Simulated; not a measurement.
# H2SrGa2, PBE with spin-orbit coupling: a self-consistent calculation at fixed positions

Program: an electronic-structure code (development build), plane waves with its own PAW datasets. The cell is a known structure type with other elements put in, then strained and with its atoms displaced. It was generated, and needn't be a real material.

## Input

Lengths are in Å, energies in eV and positions fractional. Keys for the starting density, mixing and convergence are left out.

```yaml
crystal:
  lattice:
    - [2.169943, 3.763695, -0.007336]
    - [-2.170977, 3.764292, -0.001616]
    - [-0.006187, -0.005591, 4.705171]
  atoms:
    - { symbol: H, position: [0.342878, 0.330521, 0.137638] }
    - { symbol: H, position: [0.67494, 0.651682, 0.848319] }
    - { symbol: Sr, position: [0.002851, 0.014691, 0.992469] }
    - { symbol: Ga, position: [0.278503, 0.380605, 0.462302] }
    - { symbol: Ga, position: [0.709802, 0.643066, 0.517729] }
kpoints:
  mp_grid: { grid: [5, 5, 4], shift: [0.5, 0.5, 0.0] }
magnetization:
  noncollinear: true
  spin_orbit: true
scf:
  occupations: { method: fermi_dirac }
hamiltonian:
  pseudopotentials: { kind: paw_fr }
  xc: pbe
basis:
  ecutwfc: 420
```

## Result

- Free energy: -11143.9301 eV per cell, -2228.7860 eV per atom (its zero depends on the PAW datasets)
- Energy extrapolated to zero smearing: -11143.9231 eV per cell
- Valence electrons: 38
- k-points at the start of the run: 51
- Spin: spinor wavefunctions, with every site's spin moment under 0.01 μB

Electrons near each atom are the smooth valence density's integral over a sphere (radii in Å: H 0.66, Sr 1.40, Ga 1.40). The spheres may overlap, only waves up to 11 Å⁻¹ are summed, and the values aren't ionic charges.

| Atom | Electrons |
|---|---|
| H 1 | 0.72 |
| H 2 | 0.71 |
| Sr 3 | 8.01 |
| Ga 4 | 12.49 |
| Ga 5 | 12.48 |

Long-wave Fourier components of the smooth valence density, as its integral over the cell times exp(-iG·r), in electrons:

| h k l | d, Å | Re | Im |
|---|---|---|---|
| 0 0 1 | 4.705 | -13.8 | -0.99 |
| 1 1 0 | 3.764 | -6.59 | -0.21 |
| 0 1 0 | 3.761 | -8.84 | 0.43 |
| 1 0 0 | 3.760 | 0.62 | -0.22 |
| 1 1 -1 | 2.943 | 10.6 | -1.41 |
| 1 0 -1 | 2.942 | 11.8 | -0.52 |
| 0 1 1 | 2.939 | 12.8 | -0.46 |
| 0 1 -1 | 2.936 | 19.1 | -2.58 |
| 1 1 1 | 2.936 | 17.7 | 0.06 |
| 1 0 1 | 2.932 | 3.81 | 0.22 |
| 0 0 2 | 2.353 | 17.5 | 2.12 |
| 1 2 0 | 2.173 | 18.3 | -2.12 |
| 2 1 0 | 2.172 | 17.3 | -0.42 |
| 1 -1 0 | 2.171 | 16.3 | 1.48 |

This state isn't known to be the ground state.
